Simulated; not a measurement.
# YB2, PBE: a self-consistent calculation at fixed positions

Program: an electronic-structure code (development build), plane waves with its own PAW datasets. The cell is a known structure type with other elements put in, at an estimated volume. It was generated, and needn't be a real material.

## Input

Lengths are in Å, energies in eV and positions fractional. Keys for the starting density, mixing and convergence are left out.

```yaml
crystal:
  lattice:
    - [0.0, 3.208641, 0.0]
    - [3.208641, 0.0, 0.0]
    - [1.60432, 1.60432, -3.889405]
  atoms:
    - { symbol: "Y", position: [0.0, 0.0, 0.0] }
    - { symbol: B, position: [0.333, 0.333, 0.334] }
    - { symbol: B, position: [0.667, 0.667, 0.666] }
kpoints:
  mp_grid: { grid: [6, 6, 5], shift: [0.0, 0.0, 0.5] }
magnetization:
  spin_polarized: false
scf:
  occupations: { method: fermi_dirac }
  lower_state_search: "off"
hamiltonian:
  pseudopotentials: { kind: paw }
  xc: pbe
basis:
  ecutwfc: 420
```

## Result

- Free energy: -4156.5963 eV per cell, -1385.5321 eV per atom (its zero depends on the PAW datasets)
- Energy extrapolated to zero smearing: -4156.5478 eV per cell
- Valence electrons: 17
- k-points at the start of the run: 55
- Spin: not polarised

Electrons near each atom are the smooth valence density's integral over a sphere (radii in Å: Y 1.40, B 1.15). The spheres may overlap, only waves up to 11 Å⁻¹ are summed, and the values aren't ionic charges.

| Atom | Electrons |
|---|---|
| Y 1 | 9.25 |
| B 2 | 2.44 |
| B 3 | 2.44 |

Long-wave Fourier components of the smooth valence density, as its integral over the cell times exp(-iG·r), in electrons:

| h k l | d, Å | Re | Im |
|---|---|---|---|
| 0 0 1 | 3.889 | 4.95 | 0.00 |
| 0 1 0 | 2.966 | 3.91 | 0.00 |
| 0 1 1 | 2.966 | 3.91 | 0.00 |
| 1 0 0 | 2.966 | 3.91 | 0.00 |
| 1 0 1 | 2.966 | 3.91 | 0.00 |
| 1 1 1 | 2.269 | 4.92 | 0.00 |
| 1 -1 0 | 2.269 | 4.92 | 0.00 |
| 0 1 2 | 2.017 | 3.72 | 0.00 |
| 0 1 -1 | 2.017 | 3.72 | 0.00 |
| 1 0 2 | 2.017 | 3.72 | 0.00 |
| 1 0 -1 | 2.017 | 3.72 | 0.00 |
| 1 1 0 | 1.960 | 2.45 | 0.00 |
| 1 1 2 | 1.960 | 2.45 | 0.00 |
| 1 -1 1 | 1.960 | 2.45 | 0.00 |

This state isn't known to be the ground state.
